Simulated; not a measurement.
# CdBa2Br2I2F2, r2SCAN: a self-consistent calculation at fixed positions

Program: an electronic-structure code (development build), plane waves with its own PAW datasets. The cell is a stack of two films. It was generated, and needn't be a real material.

## Input

Lengths are in Å, energies in eV and positions fractional. Keys for the starting density, mixing and convergence are left out.

```yaml
crystal:
  lattice:
    - [4.356984, 0.19628, 0.116054]
    - [-0.70765, 8.540255, -0.227894]
    - [0.246055, -0.214816, 9.10078]
  atoms:
    - { symbol: Cd, position: [0.333899, 0.907029, 0.08086] }
    - { symbol: Ba, position: [0.990669, 0.205347, 0.234601] }
    - { symbol: Ba, position: [0.764509, 0.732644, 0.334992] }
    - { symbol: Br, position: [0.578688, 0.695792, 0.858057] }
    - { symbol: Br, position: [0.065369, 0.375874, 0.626952] }
    - { symbol: I, position: [0.529783, 0.190508, 0.851529] }
    - { symbol: I, position: [0.043005, 0.878507, 0.599675] }
    - { symbol: F, position: [0.532107, 0.549348, 0.616607] }
    - { symbol: F, position: [0.056448, 0.539519, 0.85273] }
kpoints:
  mp_grid: { grid: [4, 2, 2], shift: [0.5, 0.0, 0.5] }
magnetization:
  spin_polarized: false
scf:
  occupations: { method: fermi_dirac, width: 0.0139 }
  lower_state_search: "off"
hamiltonian:
  pseudopotentials: { kind: paw }
  xc: r2scan
basis:
  ecutwfc: 500
```

## Result

- Free energy: -42457.6620 eV per cell, -4717.5180 eV per atom (its zero depends on the PAW datasets)
- Energy extrapolated to zero smearing: -42457.6570 eV per cell
- Valence electrons: 102
- k-points at the start of the run: 8
- Spin: not polarised

Electrons near each atom are the smooth valence density's integral over a sphere (radii in Å: Cd 1.40, Ba 1.40, Br 1.40, I 1.40, F 0.96). The spheres may overlap, only waves up to 11 Å⁻¹ are summed, and the values aren't ionic charges.

| Atom | Electrons |
|---|---|
| Cd 1 | 18.66 |
| Ba 2 | 7.28 |
| Ba 3 | 7.36 |
| Br 4 | 5.82 |
| Br 5 | 5.79 |
| I 6 | 14.97 |
| I 7 | 15.09 |
| F 8 | 6.58 |
| F 9 | 6.55 |

Long-wave Fourier components of the smooth valence density, as its integral over the cell times exp(-iG·r), in electrons:

| h k l | d, Å | Re | Im |
|---|---|---|---|
| 0 0 1 | 9.082 | 8.19 | 17.2 |
| 0 1 0 | 8.555 | 14.7 | 12.3 |
| 0 1 -1 | 6.390 | 5.37 | 5.39 |
| 0 1 1 | 6.077 | 15.9 | -18.6 |
| 0 0 2 | 4.541 | -0.96 | -10.3 |
| 1 0 0 | 4.354 | -2.44 | -9.91 |
| 0 2 0 | 4.278 | -5.31 | 9.98 |
| 0 1 -2 | 4.098 | -6.52 | 26.6 |
| 1 0 1 | 4.006 | -22.3 | -14.0 |
| 0 2 -1 | 3.947 | -7.73 | -9.77 |
| 1 -1 0 | 3.938 | -6.55 | -16.2 |
| 0 1 2 | 3.930 | 22.9 | -2.71 |
| 1 0 -1 | 3.851 | -18.7 | -6.18 |
| 1 1 0 | 3.826 | 1.89 | -7.64 |

This state isn't known to be the ground state.
